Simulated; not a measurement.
# Se6In4, r2SCANh: a self-consistent calculation at fixed positions

Program: an electronic-structure code (development build), plane waves with its own PAW datasets. The cell is a known structure type with other elements put in, then strained and with its atoms displaced. It was generated, and needn't be a real material.

## Input

Lengths are in Å, energies in eV and positions fractional. Keys for the starting density, mixing and convergence are left out.

```yaml
crystal:
  lattice:
    - [-0.095257, 7.060235, -0.161723]
    - [6.245364, -3.612778, -0.009706]
    - [4.109833, 0.097101, -6.915823]
  atoms:
    - { symbol: Se, position: [0.744486, 0.326016, 0.012653] }
    - { symbol: Se, position: [0.575324, 0.350228, 0.545429] }
    - { symbol: Se, position: [0.050599, 0.034518, 0.004081] }
    - { symbol: Se, position: [0.941365, 0.016189, 0.480763] }
    - { symbol: Se, position: [0.336936, 0.613009, 0.044241] }
    - { symbol: Se, position: [0.296088, 0.675756, 0.510881] }
    - { symbol: In, position: [0.515193, 0.112661, 0.871296] }
    - { symbol: In, position: [0.673464, 0.117096, 0.355079] }
    - { symbol: In, position: [0.160804, 0.432976, 0.848799] }
    - { symbol: In, position: [0.327741, 0.439522, 0.351768] }
kpoints:
  mp_grid: { grid: [2, 2, 2], shift: [0, 0, 0] }
magnetization:
  spin_polarized: false
scf:
  occupations: { method: fermi_dirac }
hamiltonian:
  pseudopotentials: { kind: paw }
  xc: r2scanh
basis:
  ecutwfc: 500
```

## Result

The hybrid ran on the mesh above. Its free energy and density were then corrected to a 3×4×3 mesh, by adding the change that an r2SCAN run showed between the two meshes.

- Free energy: -55315.4086 eV per cell, -5531.5409 eV per atom (its zero depends on the PAW datasets)
- Valence electrons: 148
- k-points at the start of the run: 8
- Spin: not polarised

Electrons near each atom are the smooth valence density's integral over a sphere (radii in Å: Se 1.40, In 1.40). The spheres may overlap, only waves up to 11 Å⁻¹ are summed, and the values aren't ionic charges.

| Atom | Electrons |
|---|---|
| Se 1 | 15.34 |
| Se 2 | 15.23 |
| Se 3 | 15.19 |
| Se 4 | 15.10 |
| Se 5 | 15.41 |
| Se 6 | 15.29 |
| In 7 | 11.61 |
| In 8 | 11.56 |
| In 9 | 11.88 |
| In 10 | 11.73 |

Long-wave Fourier components of the smooth valence density, as its integral over the cell times exp(-iG·r), in electrons:

| h k l | d, Å | Re | Im |
|---|---|---|---|
| 0 0 1 | 6.850 | 0.86 | -2.81 |
| 1 -1 0 | 5.994 | -7.92 | 23.2 |
| 0 1 1 | 5.953 | 1.83 | -9.39 |
| 1 0 0 | 5.743 | -12.4 | -12.5 |
| 1 0 1 | 5.326 | 14.6 | -3.40 |
| 0 1 0 | 5.277 | -7.17 | -28.5 |
| 1 -1 -1 | 5.232 | -21.4 | 4.24 |
| 1 -1 1 | 4.024 | 1.27 | -7.09 |
| 0 1 2 | 3.979 | 19.1 | 9.15 |
| 1 0 -1 | 3.834 | 6.35 | -4.39 |
| 1 -2 -1 | 3.607 | 4.86 | -46.4 |
| 2 -1 0 | 3.526 | 67.3 | -0.26 |
| 1 1 1 | 3.523 | -7.27 | -35.6 |
| 1 0 2 | 3.475 | 7.42 | -0.44 |

This state isn't known to be the ground state.
